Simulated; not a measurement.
# Ca4Zn2As4, r2SCAN: a self-consistent calculation at fixed positions

Program: an electronic-structure code (development build), plane waves with its own PAW datasets. The cell is a known structure type with other elements put in, at an estimated volume, with no exact symmetry. It was generated, and needn't be a real material.

## Input

Lengths are in Å, energies in eV and positions fractional. Keys for the starting density, mixing and convergence are left out.

```yaml
crystal:
  lattice:
    - [4.18410399, -0.14411979, -0.03778354]
    - [2.36762263, -8.337554, 0.15487424]
    - [0.06251727, 0.15036737, -7.22174377]
  atoms:
    - { symbol: Ca, position: [0.312908, 0.403617, 0.43255] }
    - { symbol: Ca, position: [0.720436, 0.585223, 0.936907] }
    - { symbol: Ca, position: [0.498674, 0.046706, 0.766284] }
    - { symbol: Ca, position: [0.507861, 0.929475, 0.281132] }
    - { symbol: Zn, position: [0.082437, 0.812489, 0.614857] }
    - { symbol: Zn, position: [0.926194, 0.186522, 0.103459] }
    - { symbol: As, position: [0.075143, 0.872851, 0.973498] }
    - { symbol: As, position: [0.9308, 0.126563, 0.478031] }
    - { symbol: As, position: [0.350141, 0.36967, 0.017791] }
    - { symbol: As, position: [0.692474, 0.650803, 0.502298] }
kpoints:
  mp_grid: { grid: [5, 3, 3], shift: [0.5, 0.0, 0.5] }
magnetization:
  spin_polarized: false
scf:
  occupations: { method: fermi_dirac }
  lower_state_search: "off"
hamiltonian:
  pseudopotentials: { kind: paw }
  xc: r2scan
basis:
  ecutwfc: 500
```

## Result

- Free energy: -33407.1624 eV per cell, -3340.7162 eV per atom (its zero depends on the PAW datasets)
- Energy extrapolated to zero smearing: -33407.1624 eV per cell
- Valence electrons: 124
- k-points at the start of the run: 23
- Spin: not polarised

Electrons near each atom are the smooth valence density's integral over a sphere (radii in Å: Ca 1.40, Zn 1.40, As 1.40). The spheres may overlap, only waves up to 11 Å⁻¹ are summed, and the values aren't ionic charges.

| Atom | Electrons |
|---|---|
| Ca 1 | 8.38 |
| Ca 2 | 8.40 |
| Ca 3 | 8.44 |
| Ca 4 | 8.46 |
| Zn 5 | 11.23 |
| Zn 6 | 11.11 |
| As 7 | 14.17 |
| As 8 | 14.15 |
| As 9 | 14.15 |
| As 10 | 14.18 |

Long-wave Fourier components of the smooth valence density, as its integral over the cell times exp(-iG·r), in electrons:

| h k l | d, Å | Re | Im |
|---|---|---|---|
| 0 1 0 | 8.245 | 12.2 | 1.93 |
| 0 0 1 | 7.216 | -0.35 | -0.45 |
| 0 1 -1 | 5.549 | 12.1 | -11.7 |
| 0 1 1 | 5.319 | -16.2 | -7.79 |
| 0 2 0 | 4.123 | -2.88 | 2.49 |
| 1 1 0 | 4.116 | 11.9 | 0.63 |
| 1 0 0 | 3.984 | 9.53 | 1.35 |
| 0 2 -1 | 3.647 | 0.37 | 21.3 |
| 0 0 2 | 3.608 | 44.1 | -0.92 |
| 1 1 1 | 3.589 | -2.33 | 8.92 |
| 1 1 -1 | 3.562 | 10.4 | 7.97 |
| 1 0 1 | 3.532 | 0.70 | -9.95 |
| 0 2 1 | 3.515 | 5.63 | 23.2 |
| 1 0 -1 | 3.446 | -1.83 | -13.1 |

This state isn't known to be the ground state.
